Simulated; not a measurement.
# Bi2Au2Sr2, a composed functional: a self-consistent calculation at fixed positions

Program: an electronic-structure code (development build), plane waves with its own PAW datasets. The cell is a known structure type with other elements put in, then strained and with its atoms displaced. It was generated, and needn't be a real material.

## Input

Lengths are in Å, energies in eV and positions fractional. Keys for the starting density, mixing and convergence are left out.

```yaml
crystal:
  lattice:
    - [2.37455, 4.233695, 0.021777]
    - [-2.459601, 4.282799, -0.011785]
    - [0.063477, 0.010911, 9.422449]
  atoms:
    - { symbol: Bi, position: [0.351053, 0.359764, 0.737342] }
    - { symbol: Bi, position: [0.663779, 0.650333, 0.262747] }
    - { symbol: Au, position: [0.006785, 0.006209, 1.6e-05] }
    - { symbol: Au, position: [0.978103, 0.006223, 0.512699] }
    - { symbol: Sr, position: [0.352704, 0.320251, 0.264094] }
    - { symbol: Sr, position: [0.654088, 0.682837, 0.736716] }
kpoints:
  mp_grid: { grid: [4, 4, 2], shift: [0.5, 0.5, 0.5] }
magnetization:
  spin_polarized: false
scf:
  occupations: { method: fermi_dirac }
  lower_state_search: "off"
hamiltonian:
  pseudopotentials: { kind: paw }
  xc: { exchange: rpw86, correlation: pbe }
basis:
  ecutwfc: 420
```

## Result

- Free energy: -58584.1387 eV per cell, -9764.0231 eV per atom (its zero depends on the PAW datasets)
- Energy extrapolated to zero smearing: -58584.0929 eV per cell
- Valence electrons: 88
- k-points at the start of the run: 16
- Spin: not polarised

Electrons near each atom are the smooth valence density's integral over a sphere (radii in Å: Bi 1.40, Au 1.40, Sr 1.40). The spheres may overlap, only waves up to 11 Å⁻¹ are summed, and the values aren't ionic charges.

| Atom | Electrons |
|---|---|
| Bi 1 | 13.02 |
| Bi 2 | 13.02 |
| Au 3 | 17.62 |
| Au 4 | 17.65 |
| Sr 5 | 8.24 |
| Sr 6 | 8.26 |

Long-wave Fourier components of the smooth valence density, as the integral over the cell of the density times exp(-iG·r), in electrons:

| h k l | d, Å | Re | Im |
|---|---|---|---|
| 0 0 1 | 9.422 | -3.70 | 1.43 |
| 0 0 2 | 4.711 | -5.21 | -2.38 |
| 1 1 0 | 4.258 | 16.5 | 0.95 |
| 0 1 0 | 4.240 | 11.3 | -0.68 |
| 1 0 0 | 4.167 | 10.3 | 2.09 |
| 1 1 1 | 3.884 | -7.49 | -0.34 |
| 0 1 -1 | 3.882 | -3.59 | -0.75 |
| 1 1 -1 | 3.876 | 9.67 | -4.88 |
| 0 1 1 | 3.851 | 6.48 | 0.71 |
| 1 0 1 | 3.830 | 8.38 | -2.02 |
| 1 0 -1 | 3.793 | -5.08 | -3.08 |
| 0 1 -2 | 3.168 | 39.2 | 0.61 |
| 1 1 2 | 3.163 | 35.5 | -2.45 |
| 1 1 -2 | 3.155 | 33.0 | 1.74 |

This state isn't known to be the ground state.
